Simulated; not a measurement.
# YIr3, BLYP: a self-consistent calculation at fixed positions

Program: an electronic-structure code (development build), plane waves with its own PAW datasets. The system is an isolated atom, molecule or cluster in a periodic box.

## Input

Lengths are in Å, energies in eV and positions fractional. Keys for the starting density, mixing and convergence are left out.

```yaml
crystal:
  lattice:
    - [11.975605, 0.0, 0.0]
    - [0.0, 14.303325, 0.0]
    - [0.0, 0.0, 13.203035]
  atoms:
    - { symbol: "Y", position: [0.500647054, 0.501915483, 0.558378986] }
    - { symbol: Ir, position: [0.601896551, 0.66668382, 0.638906544], spin: 1 }
    - { symbol: Ir, position: [0.420481126, 0.536525478, 0.361093456], spin: 1 }
    - { symbol: Ir, position: [0.398103449, 0.33331618, 0.477734247], spin: 1 }
kpoints:
  mp_grid: { grid: [1, 1, 1], shift: [0.0, 0.0, 0.0] }
magnetization:
  spin_polarized: true
scf:
  occupations: { method: fermi_dirac }
hamiltonian:
  pseudopotentials: { kind: paw }
  xc: blyp
basis:
  ecutwfc: 420
```

## Result

- Free energy: -39731.7378 eV per cell, -9932.9345 eV per atom (its zero depends on the PAW datasets)
- Energy extrapolated to zero smearing: -39731.5428 eV per cell
- Valence electrons: 62
- k-points at the start of the run: 1
- Spin: collinear
- Total spin moment of the cell: about 5.9 μB

Electrons near each atom are the smooth valence density's integral over a sphere (radii in Å: Y 1.40, Ir 1.40). The spheres may overlap, only waves up to 11 Å⁻¹ are summed, and the values aren't ionic charges. The spin moments are the program's own, from other spheres that don't overlap.

| Atom | Electrons | Spin moment, μB |
|---|---|---|
| Y 1 | 8.79 | -0.12 |
| Ir 2 | 15.44 | 1.65 |
| Ir 3 | 15.42 | 1.68 |
| Ir 4 | 15.40 | 1.79 |

Long-wave Fourier components of the smooth valence density, as its integral over the cell times exp(-iG·r), in electrons:

| h k l | d, Å | Re | Im |
|---|---|---|---|
| 0 1 0 | 14.303 | -43.1 | 3.97 |
| 0 0 1 | 13.203 | -47.2 | 1.27 |
| 1 0 0 | 11.976 | -50.9 | -7.83 |
| 0 1 1 | 9.702 | 22.5 | 5.88 |
| 0 1 -1 | 9.702 | 42.3 | -1.21 |
| 1 1 0 | 9.182 | 21.3 | 4.08 |
| 1 -1 0 | 9.182 | 51.1 | 10.8 |
| 1 0 1 | 8.870 | 24.4 | 7.53 |
| 1 0 -1 | 8.870 | 53.4 | 8.92 |
| 1 1 1 | 7.538 | 1.94 | -17.3 |
| 1 1 -1 | 7.538 | -32.6 | 1.44 |
| 1 -1 1 | 7.538 | -37.1 | -1.33 |
| 1 -1 -1 | 7.538 | -41.8 | -8.02 |
| 0 2 0 | 7.152 | 7.45 | -7.12 |

This state isn't known to be the ground state.
